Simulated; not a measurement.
# PbCu6O8, PBE: a self-consistent calculation at fixed positions

Program: an electronic-structure code (development build), plane waves with its own PAW datasets. The cell matches entry 9007698 of the Crystallography Open Database, at 1.039 times its volume per atom.

## Input

Lengths are in Å, energies in eV and positions fractional. Keys for the starting density, mixing and convergence are left out.

```yaml
crystal:
  lattice:
    - [0.0, 4.36640991, 4.36640991]
    - [4.36640991, 0.0, 4.36640991]
    - [4.36640991, 4.36640991, 0.0]
  atoms:
    - { symbol: Pb, position: [0.0, 0.0, 0.0] }
    - { symbol: Cu, position: [0.5, 0.0, 0.0] }
    - { symbol: Cu, position: [0.5, 0.0, 0.5] }
    - { symbol: Cu, position: [0.0, 0.5, 0.5] }
    - { symbol: Cu, position: [0.0, 0.5, 0.0] }
    - { symbol: Cu, position: [0.5, 0.5, 0.0] }
    - { symbol: Cu, position: [0.0, 0.0, 0.5] }
    - { symbol: O, position: [0.25, 0.25, 0.25] }
    - { symbol: O, position: [0.75, 0.75, 0.75] }
    - { symbol: O, position: [0.748, 0.252, 0.252] }
    - { symbol: O, position: [0.252, 0.748, 0.252] }
    - { symbol: O, position: [0.252, 0.748, 0.748] }
    - { symbol: O, position: [0.748, 0.252, 0.748] }
    - { symbol: O, position: [0.252, 0.252, 0.748] }
    - { symbol: O, position: [0.748, 0.748, 0.252] }
kpoints:
  mp_grid: { grid: [4, 4, 4], shift: [0.0, 0.0, 0.0] }
magnetization:
  spin_polarized: true
scf:
  occupations: { method: gaussian, width: 0.0355 }
hamiltonian:
  pseudopotentials: { kind: paw }
  xc: pbe
total_charge: -1
basis:
  ecutwfc: 420
```

## Result

- Free energy: -56171.8589 eV per cell, -3744.7906 eV per atom (its zero depends on the PAW datasets)
- Energy extrapolated to zero smearing: -56171.8551 eV per cell
- Valence electrons: 177
- k-points at the start of the run: 8
- Spin: collinear
- Total spin moment of the cell: about 0.8 μB

Electrons near each atom are the smooth valence density's integral over a sphere (radii in Å: Pb 1.40, Cu 1.40, O 0.95). The spheres may overlap, only waves up to 11 Å⁻¹ are summed, and the values aren't ionic charges. The spin moments are the program's own, from other spheres that don't overlap.

| Atom | Electrons | Spin moment, μB |
|---|---|---|
| Pb 1 | 12.31 | 0.00 |
| Cu 2 | 18.48 | 0.09 |
| Cu 3 | 18.48 | 0.09 |
| Cu 4 | 18.48 | 0.09 |
| Cu 5 | 18.48 | 0.09 |
| Cu 6 | 18.48 | 0.09 |
| Cu 7 | 18.48 | 0.09 |
| O 8 | 5.64 | 0.07 |
| O 9 | 5.64 | 0.07 |
| O 10 | 5.65 | 0.03 |
| O 11 | 5.65 | 0.03 |
| O 12 | 5.65 | 0.03 |
| O 13 | 5.65 | 0.03 |
| O 14 | 5.65 | 0.03 |
| O 15 | 5.65 | 0.03 |

Long-wave Fourier components of the smooth valence density, as its integral over the cell times exp(-iG·r), in electrons:

| h k l | d, Å | Re | Im |
|---|---|---|---|
| 0 0 1 | 5.042 | 10.2 | 0.00 |
| 0 1 0 | 5.042 | 10.2 | 0.00 |
| 1 0 0 | 5.042 | 10.2 | 0.00 |
| 1 1 1 | 5.042 | 10.2 | 0.00 |
| 0 1 1 | 4.366 | -22.9 | 0.00 |
| 1 0 1 | 4.366 | -22.9 | 0.00 |
| 1 1 0 | 4.366 | -22.9 | 0.00 |
| 0 1 -1 | 3.087 | -21.7 | 0.00 |
| 1 0 -1 | 3.087 | -21.7 | 0.00 |
| 1 1 2 | 3.087 | -21.7 | 0.00 |
| 1 2 1 | 3.087 | -21.7 | 0.00 |
| 1 -1 0 | 3.087 | -21.7 | 0.00 |
| 2 1 1 | 3.087 | -21.7 | 0.00 |
| 0 1 2 | 2.633 | 6.53 | 0.00 |

This state isn't known to be the ground state.
